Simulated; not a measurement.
# As2Na6, PBE: a self-consistent calculation at fixed positions

Program: an electronic-structure code (development build), plane waves with its own PAW datasets. The cell is a known structure type with other elements put in, then strained and with its atoms displaced. It was generated, and needn't be a real material.

## Input

Lengths are in Å, energies in eV and positions fractional. Keys for the starting density, mixing and convergence are left out.

```yaml
crystal:
  lattice:
    - [4.934676, 0.003364, 0.00928]
    - [-2.464425, 4.362601, -0.029002]
    - [0.016405, -0.049732, 8.835979]
  atoms:
    - { symbol: As, position: [0.32864, 0.642142, 0.227495] }
    - { symbol: As, position: [0.644995, 0.292099, 0.74536] }
    - { symbol: Na, position: [0.027538, 0.013818, 0.230881] }
    - { symbol: Na, position: [0.003409, 0.982378, 0.743134] }
    - { symbol: Na, position: [0.373129, 0.693914, 0.582808] }
    - { symbol: Na, position: [0.67985, 0.356586, 0.088575] }
    - { symbol: Na, position: [0.339823, 0.696672, 0.905494] }
    - { symbol: Na, position: [0.669509, 0.311754, 0.413896] }
kpoints:
  mp_grid: { grid: [4, 4, 2], shift: [0.0, 0.5, 0.5] }
magnetization:
  spin_polarized: false
scf:
  occupations: { method: fermi_dirac }
  lower_state_search: "off"
hamiltonian:
  pseudopotentials: { kind: paw }
  xc: pbe
basis:
  ecutwfc: 420
```

## Result

- Free energy: -18633.8405 eV per cell, -2329.2301 eV per atom (its zero depends on the PAW datasets)
- Energy extrapolated to zero smearing: -18633.8403 eV per cell
- Valence electrons: 84
- k-points at the start of the run: 16
- Spin: not polarised

Electrons near each atom are the smooth valence density's integral over a sphere (radii in Å: As 1.40, Na 1.40). The spheres may overlap, only waves up to 11 Å⁻¹ are summed, and the values aren't ionic charges.

| Atom | Electrons |
|---|---|
| As 1 | 14.02 |
| As 2 | 14.02 |
| Na 3 | 8.37 |
| Na 4 | 8.37 |
| Na 5 | 8.29 |
| Na 6 | 8.32 |
| Na 7 | 8.32 |
| Na 8 | 8.29 |

Long-wave Fourier components of the smooth valence density, as the integral over the cell of the density times exp(-iG·r), in electrons:

| h k l | d, Å | Re | Im |
|---|---|---|---|
| 0 0 1 | 8.835 | 1.87 | 0.30 |
| 0 0 2 | 4.418 | -25.9 | -6.30 |
| 0 1 0 | 4.364 | -8.71 | -0.87 |
| 1 0 0 | 4.298 | -14.7 | -0.94 |
| 1 -1 0 | 4.293 | -13.3 | -0.02 |
| 0 1 -1 | 3.930 | -7.07 | -3.30 |
| 0 1 1 | 3.896 | 3.66 | 7.72 |
| 1 -1 1 | 3.875 | 7.89 | -2.46 |
| 1 0 -1 | 3.869 | 9.38 | 0.47 |
| 1 0 1 | 3.862 | -6.30 | -5.11 |
| 1 -1 -1 | 3.848 | -7.35 | 2.71 |
| 0 1 -2 | 3.122 | -11.3 | 1.11 |
| 1 -1 2 | 3.092 | -8.03 | -2.66 |
| 0 1 2 | 3.087 | -7.55 | 3.55 |

This state isn't known to be the ground state.
